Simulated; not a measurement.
# C4B4Dy2, r2SCAN: a self-consistent calculation at fixed positions

Program: an electronic-structure code (development build), plane waves with its own PAW datasets. The cell is strained, with displaced atoms. It was generated, and needn't be a real material.

## Input

Lengths are in Å, energies in eV and positions fractional. Keys for the starting density, mixing and convergence are left out.

```yaml
crystal:
  lattice:
    - [5.566993, -0.083085, -0.121677]
    - [-0.083085, 5.29906, -0.056874]
    - [-0.080678, -0.03771, 3.596643]
  atoms:
    - { symbol: C, position: [0.157555, 0.672844, 0.478248] }
    - { symbol: C, position: [0.327048, 0.153578, 0.484856] }
    - { symbol: C, position: [0.84215, 0.335972, 0.474187] }
    - { symbol: C, position: [0.649695, 0.835668, 0.478147] }
    - { symbol: B, position: [0.377669, 0.879424, 0.487629] }
    - { symbol: B, position: [0.133396, 0.362566, 0.508452] }
    - { symbol: B, position: [0.642213, 0.122442, 0.503273] }
    - { symbol: B, position: [0.860732, 0.627636, 0.50843] }
    - { symbol: Dy, position: [0.993307, 0.999094, 0.998916] }
    - { symbol: Dy, position: [0.50847, 0.498869, 0.996864] }
kpoints:
  mp_grid: { grid: [3, 4, 5], shift: [0.0, 0.5, 0.0] }
magnetization:
  spin_polarized: false
scf:
  occupations: { method: fermi_dirac }
  lower_state_search: standard
hamiltonian:
  pseudopotentials: { kind: paw }
  xc: r2scan
basis:
  ecutwfc: 500
```

## Result

- Free energy: -22864.1539 eV per cell, -2286.4154 eV per atom (its zero depends on the PAW datasets)
- Energy extrapolated to zero smearing: -22863.8599 eV per cell
- Valence electrons: 68
- k-points at the start of the run: 30
- Spin: not polarised

Electrons near each atom are the smooth valence density's integral over a sphere (radii in Å: C 1.06, B 1.15, Dy 1.40). The spheres may overlap, only waves up to 11 Å⁻¹ are summed, and the values aren't ionic charges.

| Atom | Electrons |
|---|---|
| C 1 | 4.13 |
| C 2 | 4.28 |
| C 3 | 4.32 |
| C 4 | 4.38 |
| B 5 | 3.96 |
| B 6 | 3.61 |
| B 7 | 3.69 |
| B 8 | 3.62 |
| Dy 9 | 17.94 |
| Dy 10 | 17.91 |

Long-wave Fourier components of the smooth valence density, as its integral over the cell times exp(-iG·r), in electrons:

| h k l | d, Å | Re | Im |
|---|---|---|---|
| 1 0 0 | 5.561 | 0.10 | 1.59 |
| 0 1 0 | 5.296 | 0.57 | 0.09 |
| 1 -1 0 | 3.897 | 22.9 | -0.24 |
| 1 1 0 | 3.776 | 22.4 | -0.87 |
| 0 0 1 | 3.593 | 10.3 | -1.07 |
| 1 0 -1 | 3.082 | 0.01 | 1.39 |
| 0 1 -1 | 3.005 | -0.58 | 0.16 |
| 1 0 1 | 2.958 | 0.02 | 1.15 |
| 0 1 1 | 2.943 | -0.28 | -0.35 |
| 2 0 0 | 2.780 | 19.2 | -0.54 |
| 1 1 -1 | 2.666 | 27.8 | 0.26 |
| 1 -1 -1 | 2.662 | 27.3 | -1.16 |
| 0 2 0 | 2.648 | 18.8 | 0.29 |
| 1 -1 1 | 2.622 | 27.1 | 0.44 |

This state isn't known to be the ground state.
